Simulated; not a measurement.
# CoC23, r2SCAN +U: a self-consistent calculation at fixed positions

Program: an electronic-structure code (development build), plane waves with its own PAW datasets. The cell is a crystal's, with a point defect. It was generated, and needn't be a real material.

## Input

Lengths are in Å, energies in eV and positions fractional. Keys for the starting density, mixing and convergence are left out.

```yaml
crystal:
  lattice:
    - [0.0, 3.57146368, 3.57146368]
    - [3.57146368, 0.0, 3.57146368]
    - [5.35719552, 5.35719552, 0.0]
  atoms:
    - { symbol: Co, position: [0.0, 0.0, 0.0], spin: 5.0 }
    - { symbol: C, position: [0.0, 0.0, 0.333333333] }
    - { symbol: C, position: [0.0, 0.0, 0.666666667] }
    - { symbol: C, position: [0.0, 0.5, 0.0] }
    - { symbol: C, position: [0.0, 0.5, 0.333333333] }
    - { symbol: C, position: [0.0, 0.5, 0.666666667] }
    - { symbol: C, position: [0.5, 0.0, 0.0] }
    - { symbol: C, position: [0.5, 0.0, 0.333333333] }
    - { symbol: C, position: [0.5, 0.0, 0.666666667] }
    - { symbol: C, position: [0.5, 0.5, 0.0] }
    - { symbol: C, position: [0.5, 0.5, 0.333333333] }
    - { symbol: C, position: [0.5, 0.5, 0.666666667] }
    - { symbol: C, position: [0.123420964, 0.123420964, 0.082280643] }
    - { symbol: C, position: [0.125, 0.125, 0.416666667] }
    - { symbol: C, position: [0.123420964, 0.123420964, 0.753158072] }
    - { symbol: C, position: [0.123420964, 0.629737108, 0.082280643] }
    - { symbol: C, position: [0.125, 0.625, 0.416666667] }
    - { symbol: C, position: [0.125, 0.625, 0.75] }
    - { symbol: C, position: [0.629737108, 0.123420964, 0.082280643] }
    - { symbol: C, position: [0.625, 0.125, 0.416666667] }
    - { symbol: C, position: [0.625, 0.125, 0.75] }
    - { symbol: C, position: [0.625, 0.625, 0.083333333] }
    - { symbol: C, position: [0.625, 0.625, 0.416666667] }
    - { symbol: C, position: [0.625, 0.625, 0.75] }
kpoints:
  mp_grid: { grid: [5, 5, 3], shift: [0.5, 0.5, 0.0] }
magnetization:
  spin_polarized: true
scf:
  occupations: { method: fermi_dirac, width: 0.0365 }
hamiltonian:
  pseudopotentials: { kind: paw }
  xc: r2scan
  hubbard:
    projectors: all-electron-ortho-atomic
    sites: [{ species: Co, l: d, u_eff: 3.31 }]
basis:
  ecutwfc: 500
```

## Result

- Free energy: -10903.3408 eV per cell, -454.3059 eV per atom (its zero depends on the PAW datasets)
- Energy extrapolated to zero smearing: -10903.3380 eV per cell
- Valence electrons: 109
- k-points at the start of the run: 24
- Spin: collinear, with every site's spin moment under 0.01 μB

Electrons near each atom are the smooth valence density's integral over a sphere (radii in Å: Co 1.39, C 1.06). The spheres may overlap, only waves up to 11 Å⁻¹ are summed, and the values aren't ionic charges.

| Atom | Electrons |
|---|---|
| Co 1 | 20.83 |
| C 2 | 4.68 |
| C 3 | 4.69 |
| C 4 | 4.68 |
| C 5 | 4.69 |
| C 6 | 4.70 |
| C 7 | 4.68 |
| C 8 | 4.69 |
| C 9 | 4.70 |
| C 10 | 4.69 |
| C 11 | 4.71 |
| C 12 | 4.71 |
| C 13 | 5.13 |
| C 14 | 4.69 |
| C 15 | 5.12 |
| C 16 | 5.12 |
| C 17 | 4.70 |
| C 18 | 4.71 |
| C 19 | 5.12 |
| C 20 | 4.70 |
| C 21 | 4.71 |
| C 22 | 4.71 |
| C 23 | 4.71 |
| C 24 | 4.71 |

Eigenvalues of the Hubbard occupation matrices (spin up; spin down):

- Co 1 3d: 0.65 0.72 0.72 0.93 0.93; 0.65 0.72 0.72 0.93 0.93

Long-wave Fourier components of the smooth valence density, as its integral over the cell times exp(-iG·r), in electrons:

| h k l | d, Å | Re | Im |
|---|---|---|---|
| 0 0 1 | 6.186 | 12.4 | 0.07 |
| 1 1 1 | 4.374 | 11.8 | -0.07 |
| 0 1 1 | 4.124 | 11.7 | 0.02 |
| 1 0 1 | 4.124 | 11.7 | 0.02 |
| 0 1 0 | 4.124 | 11.6 | 0.09 |
| 1 0 0 | 4.124 | 11.6 | 0.09 |
| 1 1 2 | 3.571 | 11.2 | -0.05 |
| 1 1 0 | 3.571 | 11.3 | 0.00 |
| 0 0 2 | 3.093 | 10.7 | 0.07 |
| 0 1 2 | 3.001 | 10.6 | 0.02 |
| 1 0 2 | 3.001 | 10.6 | 0.02 |
| 0 1 -1 | 3.001 | 10.5 | -0.01 |
| 1 0 -1 | 3.001 | 10.5 | -0.01 |
| 1 1 3 | 2.525 | 9.74 | 0.03 |

This state isn't known to be the ground state.
